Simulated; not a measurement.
# Au4Sn4Ca4, PBE: a self-consistent calculation at fixed positions

Program: an electronic-structure code (development build), plane waves with its own PAW datasets. The cell is a crystal's, with a point defect. It was generated, and needn't be a real material.

## Input

Lengths are in Å, energies in eV and positions fractional. Keys for the starting density, mixing and convergence are left out.

```yaml
crystal:
  lattice:
    - [-2.263215, 3.562884, 3.897013]
    - [6.713785, 3.540855, 3.873191]
    - [2.24585, 3.529855, -3.876912]
  atoms:
    - { symbol: Au, position: [0.545839, 0.379059, 0.520808] }
    - { symbol: Au, position: [0.044865, 0.828218, 0.539903] }
    - { symbol: Au, position: [0.163895, 0.358143, 0.064524] }
    - { symbol: Au, position: [0.615611, 0.86772, 0.105469] }
    - { symbol: Sn, position: [0.299401, 0.992889, 0.301384] }
    - { symbol: Sn, position: [0.879761, 0.509682, 0.29363] }
    - { symbol: Ca, position: [0.683428, 0.005737, 0.692503] }
    - { symbol: Sn, position: [0.146771, 0.511742, 0.653599] }
    - { symbol: Sn, position: [0.142201, 0.166111, 0.705607] }
    - { symbol: Ca, position: [0.626858, 0.65789, 0.696589] }
    - { symbol: Ca, position: [0.677167, 0.184239, 0.132576] }
    - { symbol: Ca, position: [0.164785, 0.661612, 0.115502] }
kpoints:
  mp_grid: { grid: [4, 3, 4], shift: [0.5, 0.5, 0.5] }
magnetization:
  spin_polarized: false
scf:
  occupations: { method: fermi_dirac }
  lower_state_search: "off"
hamiltonian:
  pseudopotentials: { kind: paw }
  xc: pbe
basis:
  ecutwfc: 420
```

## Result

- Free energy: -83959.9503 eV per cell, -6996.6625 eV per atom (its zero depends on the PAW datasets)
- Energy extrapolated to zero smearing: -83959.8718 eV per cell
- Valence electrons: 172
- k-points at the start of the run: 24
- Spin: not polarised

Electrons near each atom are the smooth valence density's integral over a sphere (radii in Å: Au 1.40, Sn 1.40, Ca 1.40). The spheres may overlap, only waves up to 11 Å⁻¹ are summed, and the values aren't ionic charges.

| Atom | Electrons |
|---|---|
| Au 1 | 17.99 |
| Au 2 | 18.12 |
| Au 3 | 18.25 |
| Au 4 | 18.11 |
| Sn 5 | 12.60 |
| Sn 6 | 12.86 |
| Ca 7 | 8.91 |
| Sn 8 | 13.14 |
| Sn 9 | 12.29 |
| Ca 10 | 8.63 |
| Ca 11 | 8.58 |
| Ca 12 | 8.81 |

Long-wave Fourier components of the smooth valence density, as its integral over the cell times exp(-iG·r), in electrons:

| h k l | d, Å | Re | Im |
|---|---|---|---|
| 0 1 0 | 7.753 | -6.95 | 0.59 |
| 1 0 0 | 5.263 | 6.94 | -10.9 |
| 1 1 0 | 5.251 | -24.4 | 12.7 |
| 0 1 1 | 5.226 | 8.80 | -7.09 |
| 0 0 1 | 5.221 | -14.6 | -7.82 |
| 1 0 -1 | 4.493 | -7.92 | -5.41 |
| 1 -1 -1 | 3.894 | -0.97 | 19.8 |
| 1 1 -1 | 3.881 | -24.0 | -16.1 |
| 0 2 0 | 3.877 | 9.74 | 25.5 |
| 1 -1 0 | 3.801 | -2.25 | 0.93 |
| 1 2 0 | 3.788 | -2.47 | -9.18 |
| 0 2 1 | 3.784 | 3.22 | -10.1 |
| 0 1 -1 | 3.779 | 1.78 | -2.27 |
| 1 1 1 | 3.546 | -38.6 | 5.82 |

This state isn't known to be the ground state.
